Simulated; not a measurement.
# AuAl2, HSE06: a self-consistent calculation at fixed positions

Program: an electronic-structure code (development build), plane waves with its own PAW datasets. The cell matches entry 9008999 of the Crystallography Open Database, at 1.004 times its volume per atom.

## Input

Lengths are in Å, energies in eV and positions fractional. Keys for the starting density, mixing and convergence are left out.

```yaml
crystal:
  lattice:
    - [0.0, 3.00443169, 3.00443169]
    - [3.00443169, 0.0, 3.00443169]
    - [3.00443169, 3.00443169, 0.0]
  atoms:
    - { symbol: Au, position: [0.0, 0.0, 0.0] }
    - { symbol: Al, position: [0.25, 0.25, 0.25] }
    - { symbol: Al, position: [0.75, 0.75, 0.75] }
kpoints:
  mp_grid: { grid: [3, 3, 3], shift: [0, 0, 0] }
magnetization:
  spin_polarized: false
scf:
  occupations: { method: fermi_dirac }
hamiltonian:
  pseudopotentials: { kind: paw }
  xc: hse06
basis:
  ecutwfc: 420
```

## Result

The hybrid ran on the mesh above. Its free energy and density were then corrected to a 5×5×5 mesh, by adding the change that a PBE run showed between the two meshes.

- Free energy: -14229.3884 eV per cell, -4743.1295 eV per atom (its zero depends on the PAW datasets)
- Valence electrons: 25
- k-points at the start of the run: 4
- Spin: not polarised

Electrons near each atom are the smooth valence density's integral over a sphere (radii in Å: Au 1.40, Al 1.40). The spheres may overlap, only waves up to 11 Å⁻¹ are summed, and the values aren't ionic charges.

| Atom | Electrons |
|---|---|
| Au 1 | 18.25 |
| Al 2 | 2.18 |
| Al 3 | 2.18 |

Long-wave Fourier components of the smooth valence density, as its integral over the cell times exp(-iG·r), in electrons:

| h k l | d, Å | Re | Im |
|---|---|---|---|
| 0 0 1 | 3.469 | 13.1 | 0.00 |
| 0 1 0 | 3.469 | 13.1 | 0.00 |
| 1 0 0 | 3.469 | 13.1 | 0.00 |
| 1 1 1 | 3.469 | 13.1 | 0.00 |
| 0 1 1 | 3.004 | 10.8 | 0.00 |
| 1 0 1 | 3.004 | 10.8 | 0.00 |
| 1 1 0 | 3.004 | 10.8 | 0.00 |
| 0 1 -1 | 2.124 | 7.45 | 0.00 |
| 1 0 -1 | 2.124 | 7.45 | 0.00 |
| 1 1 2 | 2.124 | 7.45 | 0.00 |
| 1 2 1 | 2.124 | 7.45 | 0.00 |
| 1 -1 0 | 2.124 | 7.45 | 0.00 |
| 2 1 1 | 2.124 | 7.45 | 0.00 |
| 1 1 -1 | 1.812 | 5.71 | 0.00 |

This state isn't known to be the ground state.
